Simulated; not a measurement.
# PtLa, PBE: a self-consistent calculation at fixed positions

Program: an electronic-structure code (development build), plane waves with its own PAW datasets. The cell is a known structure type with other elements put in, at an estimated volume. It was generated, and needn't be a real material.

## Input

Lengths are in Å, energies in eV and positions fractional. Keys for the starting density, mixing and convergence are left out.

```yaml
crystal:
  lattice:
    - [3.689719, 0.0, 0.0]
    - [0.0, 3.689719, 0.0]
    - [0.0, 0.0, 3.689719]
  atoms:
    - { symbol: Pt, position: [0.0, 0.0, 0.0] }
    - { symbol: La, position: [0.5, 0.5, 0.5] }
kpoints:
  mp_grid: { grid: [5, 5, 5], shift: [0.0, 0.0, 0.0] }
magnetization:
  spin_polarized: false
scf:
  occupations: { method: cold, width: 0.0722 }
  lower_state_search: "off"
hamiltonian:
  pseudopotentials: { kind: paw }
  xc: pbe
basis:
  ecutwfc: 420
```

## Result

- Free energy: -18775.1480 eV per cell, -9387.5740 eV per atom (its zero depends on the PAW datasets)
- Energy extrapolated to zero smearing: -18775.1463 eV per cell
- Valence electrons: 29
- k-points at the start of the run: 10
- Spin: not polarised

Electrons near each atom are the smooth valence density's integral over a sphere (radii in Å: Pt 1.40, La 1.40). The spheres may overlap, only waves up to 11 Å⁻¹ are summed, and the values aren't ionic charges.

| Atom | Electrons |
|---|---|
| Pt 1 | 16.91 |
| La 2 | 8.23 |

Long-wave Fourier components of the smooth valence density, as the integral over the cell of the density times exp(-iG·r), in electrons:

| h k l | d, Å | Re | Im |
|---|---|---|---|
| 0 0 1 | 3.690 | 7.45 | 0.00 |
| 0 1 0 | 3.690 | 7.45 | 0.00 |
| 1 0 0 | 3.690 | 7.45 | 0.00 |
| 0 1 1 | 2.609 | 12.4 | 0.00 |
| 0 1 -1 | 2.609 | 12.4 | 0.00 |
| 1 0 1 | 2.609 | 12.4 | 0.00 |
| 1 0 -1 | 2.609 | 12.4 | 0.00 |
| 1 1 0 | 2.609 | 12.4 | 0.00 |
| 1 -1 0 | 2.609 | 12.4 | 0.00 |
| 1 1 1 | 2.130 | 5.19 | 0.00 |
| 1 1 -1 | 2.130 | 5.19 | 0.00 |
| 1 -1 1 | 2.130 | 5.19 | 0.00 |
| 1 -1 -1 | 2.130 | 5.19 | 0.00 |
| 0 0 2 | 1.845 | 6.41 | 0.00 |

This state isn't known to be the ground state.
